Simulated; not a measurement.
# Mn2O4, PBE0: a self-consistent calculation at fixed positions

Program: an electronic-structure code (development build), plane waves with its own PAW datasets. The cell is a known structure type with other elements put in, at an estimated volume. It was generated, and needn't be a real material.

## Input

Lengths are in Å, energies in eV and positions fractional. Keys for the starting density, mixing and convergence are left out.

```yaml
crystal:
  lattice:
    - [0.0, 3.687523, 0.0]
    - [3.687523, 0.0, 0.0]
    - [1.843761, 1.843761, -4.638669]
  atoms:
    - { symbol: Mn, position: [0.0, 0.0, 0.0], spin: 4.5 }
    - { symbol: Mn, position: [0.75, 0.25, 0.5], spin: 4.5 }
    - { symbol: O, position: [0.1775, 0.1775, 0.645] }
    - { symbol: O, position: [0.9275, 0.4275, 0.145] }
    - { symbol: O, position: [0.5725, 0.0725, 0.855] }
    - { symbol: O, position: [0.8225, 0.8225, 0.355] }
kpoints:
  mp_grid: { grid: [5, 5, 4], shift: [0, 0, 0] }
magnetization:
  spin_polarized: true
scf:
  occupations: { method: fermi_dirac, width: 0.0662 }
hamiltonian:
  pseudopotentials: { kind: paw }
  xc: pbe0
total_charge: -1
basis:
  ecutwfc: 420
```

## Result

- Free energy: -10051.3380 eV per cell, -1675.2230 eV per atom (its zero depends on the PAW datasets)
- Energy extrapolated to zero smearing: -10051.3377 eV per cell
- Valence electrons: 55
- k-points at the start of the run: 33
- Spin: collinear
- Total spin moment of the cell: about 7.0 μB

Electrons near each atom are the smooth valence density's integral over a sphere (radii in Å: Mn 1.40, O 0.95). The spheres may overlap, only waves up to 11 Å⁻¹ are summed, and the values aren't ionic charges. The spin moments are the program's own, from other spheres that don't overlap.

| Atom | Electrons | Spin moment, μB |
|---|---|---|
| Mn 1 | 17.03 | 2.73 |
| Mn 2 | 17.03 | 2.73 |
| O 3 | 6.00 | 0.01 |
| O 4 | 6.00 | 0.01 |
| O 5 | 6.00 | 0.01 |
| O 6 | 6.00 | 0.01 |

Long-wave Fourier components of the smooth valence density, as its integral over the cell times exp(-iG·r), in electrons:

| h k l | d, Å | Re | Im |
|---|---|---|---|
| 0 1 1 | 3.427 | 15.3 | 15.3 |
| 1 0 1 | 3.427 | 15.3 | -15.3 |
| 0 1 0 | 3.427 | 15.3 | -15.3 |
| 1 0 0 | 3.427 | 15.3 | 15.3 |
| 0 1 -1 | 2.369 | 1.31 | 1.31 |
| 1 0 -1 | 2.369 | 1.31 | -1.31 |
| 0 1 2 | 2.369 | 1.31 | -1.31 |
| 1 0 2 | 2.369 | 1.31 | 1.31 |
| 0 0 2 | 2.319 | 13.5 | 0.00 |
| 1 -1 1 | 2.273 | 8.06 | 0.00 |
| 1 -1 -1 | 2.273 | 8.06 | 0.00 |
| 1 1 0 | 2.273 | 8.06 | 0.00 |
| 1 1 2 | 2.273 | 8.06 | 0.00 |
| 0 2 1 | 1.844 | 24.7 | 0.00 |

A later search on this cell and these settings reached a state 13 meV per atom lower, so the state above isn't the ground state.
